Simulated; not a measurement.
# Fe5Y, PBE: a self-consistent calculation at fixed positions

Program: an electronic-structure code (development build), plane waves with its own PAW datasets. The cell is strained, with displaced atoms. It was generated, and needn't be a real material.

## Input

Lengths are in Å, energies in eV and positions fractional. Keys for the starting density, mixing and convergence are left out.

```yaml
crystal:
  lattice:
    - [2.431526, 4.074971, -0.109635]
    - [-2.37783, 4.04397, -0.100569]
    - [-0.007558, -0.101176, 4.113695]
  atoms:
    - { symbol: Fe, position: [0.4805, 0.509928, 0.474966] }
    - { symbol: Fe, position: [0.484436, 0.99288, 0.480558] }
    - { symbol: Fe, position: [0.024586, 0.526378, 0.486796] }
    - { symbol: "Y", position: [0.993056, 0.009275, 0.992418] }
    - { symbol: Fe, position: [0.3264, 0.328335, 0.999662] }
    - { symbol: Fe, position: [0.689598, 0.664497, 0.995389] }
kpoints:
  mp_grid: { grid: [4, 5, 5], shift: [0.0, 0.0, 0.5] }
magnetization:
  spin_polarized: false
scf:
  occupations: { method: cold, width: 0.0174 }
  lower_state_search: "off"
hamiltonian:
  pseudopotentials: { kind: paw }
  xc: pbe
basis:
  ecutwfc: 420
```

## Result

- Free energy: -26249.4773 eV per cell, -4374.9129 eV per atom (its zero depends on the PAW datasets)
- Energy extrapolated to zero smearing: -26249.4771 eV per cell
- Valence electrons: 91
- k-points at the start of the run: 51
- Spin: not polarised

Electrons near each atom are the smooth valence density's integral over a sphere (radii in Å: Fe 1.40, Y 1.40). The spheres may overlap, only waves up to 11 Å⁻¹ are summed, and the values aren't ionic charges.

| Atom | Electrons |
|---|---|
| Fe 1 | 16.25 |
| Fe 2 | 16.14 |
| Fe 3 | 16.26 |
| Y 4 | 9.16 |
| Fe 5 | 16.12 |
| Fe 6 | 16.03 |

Long-wave Fourier components of the smooth valence density, as its integral over the cell times exp(-iG·r), in electrons:

| h k l | d, Å | Re | Im |
|---|---|---|---|
| 1 0 0 | 4.160 | -17.1 | -4.10 |
| 0 1 0 | 4.113 | -18.9 | 2.89 |
| 0 0 1 | 4.110 | -5.75 | -4.05 |
| 1 1 0 | 4.055 | -20.8 | 3.40 |
| 1 0 -1 | 2.966 | 7.72 | 2.60 |
| 1 1 -1 | 2.962 | 2.12 | -2.88 |
| 0 1 -1 | 2.941 | 4.96 | -5.01 |
| 1 0 1 | 2.883 | 5.92 | 7.15 |
| 0 1 1 | 2.875 | 4.98 | -2.20 |
| 1 1 1 | 2.817 | 2.76 | -1.78 |
| 1 -1 0 | 2.405 | 13.5 | 0.22 |
| 2 1 0 | 2.370 | 14.0 | 3.60 |
| 1 2 0 | 2.344 | 12.3 | -6.66 |
| 2 1 -1 | 2.095 | 27.5 | -7.06 |

This state isn't known to be the ground state.
